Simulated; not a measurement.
# Cm2Cl6, a composed functional: a self-consistent calculation at fixed positions

Program: an electronic-structure code (development build), plane waves with its own PAW datasets. The cell is strained, with displaced atoms. It was generated, and needn't be a real material.

## Input

Lengths are in Å, energies in eV and positions fractional. Keys for the starting density, mixing and convergence are left out.

```yaml
crystal:
  lattice:
    - [3.633218, 6.382999, -0.087294]
    - [-3.74864, 6.449638, -0.003353]
    - [-0.047637, -0.029701, 4.176592]
  atoms:
    - { symbol: Cm, position: [0.318775, 0.337697, 0.263587] }
    - { symbol: Cm, position: [0.632599, 0.708771, 0.793185] }
    - { symbol: Cl, position: [0.429971, 0.926281, 0.258592] }
    - { symbol: Cl, position: [0.122034, 0.311045, 0.691821] }
    - { symbol: Cl, position: [0.72948, 0.373885, 0.224534] }
    - { symbol: Cl, position: [0.645741, 0.107447, 0.765077] }
    - { symbol: Cl, position: [0.877576, 0.712377, 0.26222] }
    - { symbol: Cl, position: [0.32075, 0.651317, 0.799859] }
kpoints:
  mp_grid: { grid: [3, 3, 4], shift: [0.0, 0.0, 0.0] }
magnetization:
  spin_polarized: false
scf:
  occupations: { method: tetrahedron }
  lower_state_search: "off"
hamiltonian:
  pseudopotentials: { kind: paw }
  xc: { exchange: { b88: 0.28, rpw86: 0.72 }, correlation: lda }
basis:
  ecutwfc: 420
```

## Result

- Free energy: -39468.4782 eV per cell, -4933.5598 eV per atom (its zero depends on the PAW datasets)
- Valence electrons: 78
- k-points at the start of the run: 19
- Spin: not polarised

Electrons near each atom are the smooth valence density's integral over a sphere (radii in Å: Cm 1.40, Cl 1.28). The spheres may overlap, only waves up to 11 Å⁻¹ are summed, and the values aren't ionic charges.

| Atom | Electrons |
|---|---|
| Cm 1 | 15.41 |
| Cm 2 | 15.46 |
| Cl 3 | 6.42 |
| Cl 4 | 6.40 |
| Cl 5 | 6.24 |
| Cl 6 | 6.25 |
| Cl 7 | 6.33 |
| Cl 8 | 6.31 |

Long-wave Fourier components of the smooth valence density, as its integral over the cell times exp(-iG·r), in electrons:

| h k l | d, Å | Re | Im |
|---|---|---|---|
| 0 1 0 | 6.448 | -13.0 | 1.52 |
| 1 1 0 | 6.415 | -19.9 | -0.59 |
| 1 0 0 | 6.347 | -20.2 | 0.37 |
| 0 0 1 | 4.176 | 2.69 | -0.94 |
| 1 2 0 | 3.730 | 15.2 | -1.29 |
| 1 -1 0 | 3.690 | 11.8 | 8.47 |
| 2 1 0 | 3.671 | 12.5 | 5.50 |
| 1 0 -1 | 3.532 | 5.67 | 6.62 |
| 0 1 1 | 3.525 | -14.3 | 7.80 |
| 1 1 -1 | 3.523 | -8.42 | -6.12 |
| 0 1 -1 | 3.485 | 12.7 | 2.34 |
| 1 1 1 | 3.477 | 13.5 | 1.20 |
| 1 0 1 | 3.446 | -12.9 | 1.05 |
| 0 2 0 | 3.224 | -18.0 | 4.58 |

This state isn't known to be the ground state.
